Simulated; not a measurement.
# B6Th, PBE with spin-orbit coupling: a self-consistent calculation at fixed positions

Program: an electronic-structure code (development build), plane waves with its own PAW datasets. The cell is a known structure type with other elements put in, at an estimated volume, with no exact symmetry. It was generated, and needn't be a real material.

## Input

Lengths are in Å, energies in eV and positions fractional. Keys for the starting density, mixing and convergence are left out.

```yaml
crystal:
  lattice:
    - [4.17953777, -0.080459, -0.0419424]
    - [-0.080459, 4.17268517, 0.02306726]
    - [-0.0419424, 0.02306726, 4.14019242]
  atoms:
    - { symbol: B, position: [0.199593, 0.500554, 0.495165] }
    - { symbol: B, position: [0.507327, 0.199518, 0.50553] }
    - { symbol: B, position: [0.793444, 0.498899, 0.496013] }
    - { symbol: B, position: [0.491488, 0.796052, 0.493434] }
    - { symbol: B, position: [0.509988, 0.493807, 0.203535] }
    - { symbol: B, position: [0.502607, 0.491714, 0.802653] }
    - { symbol: Th, position: [0.006631, 0.004528, 0.002203] }
kpoints:
  mp_grid: { grid: [4, 4, 4], shift: [0.5, 0.5, 0.0] }
magnetization:
  noncollinear: true
  spin_orbit: true
scf:
  occupations: { method: fermi_dirac }
hamiltonian:
  pseudopotentials: { kind: paw_fr }
  xc: pbe
basis:
  ecutwfc: 420
```

## Result

- Free energy: -14245.5520 eV per cell, -2035.0789 eV per atom (its zero depends on the PAW datasets)
- Energy extrapolated to zero smearing: -14245.5249 eV per cell
- Valence electrons: 30
- k-points at the start of the run: 32
- Spin: spinor wavefunctions, with every site's spin moment under 0.01 μB

Electrons near each atom are the smooth valence density's integral over a sphere (radii in Å: B 1.15, Th 1.40). The spheres may overlap, only waves up to 11 Å⁻¹ are summed, and the values aren't ionic charges.

| Atom | Electrons |
|---|---|
| B 1 | 3.52 |
| B 2 | 3.60 |
| B 3 | 3.64 |
| B 4 | 3.56 |
| B 5 | 3.66 |
| B 6 | 3.56 |
| Th 7 | 8.49 |

Long-wave Fourier components of the smooth valence density, as its integral over the cell times exp(-iG·r), in electrons:

| h k l | d, Å | Re | Im |
|---|---|---|---|
| 1 0 0 | 4.177 | -0.60 | -0.09 |
| 0 1 0 | 4.170 | -0.57 | -0.37 |
| 0 0 1 | 4.139 | -0.53 | -0.25 |
| 1 -1 0 | 3.009 | 4.84 | -0.33 |
| 1 0 -1 | 2.970 | 4.77 | -0.09 |
| 0 1 1 | 2.953 | 4.87 | -0.11 |
| 0 1 -1 | 2.922 | 4.51 | -0.21 |
| 1 0 1 | 2.911 | 4.65 | -0.18 |
| 1 1 0 | 2.896 | 4.72 | -0.28 |
| 1 -1 -1 | 2.460 | 4.32 | -0.03 |
| 1 -1 1 | 2.409 | 4.12 | -0.09 |
| 1 1 -1 | 2.380 | 3.83 | -0.08 |
| 1 1 1 | 2.366 | 3.48 | -0.15 |
| 2 0 0 | 2.088 | 2.84 | -0.26 |

This state isn't known to be the ground state.
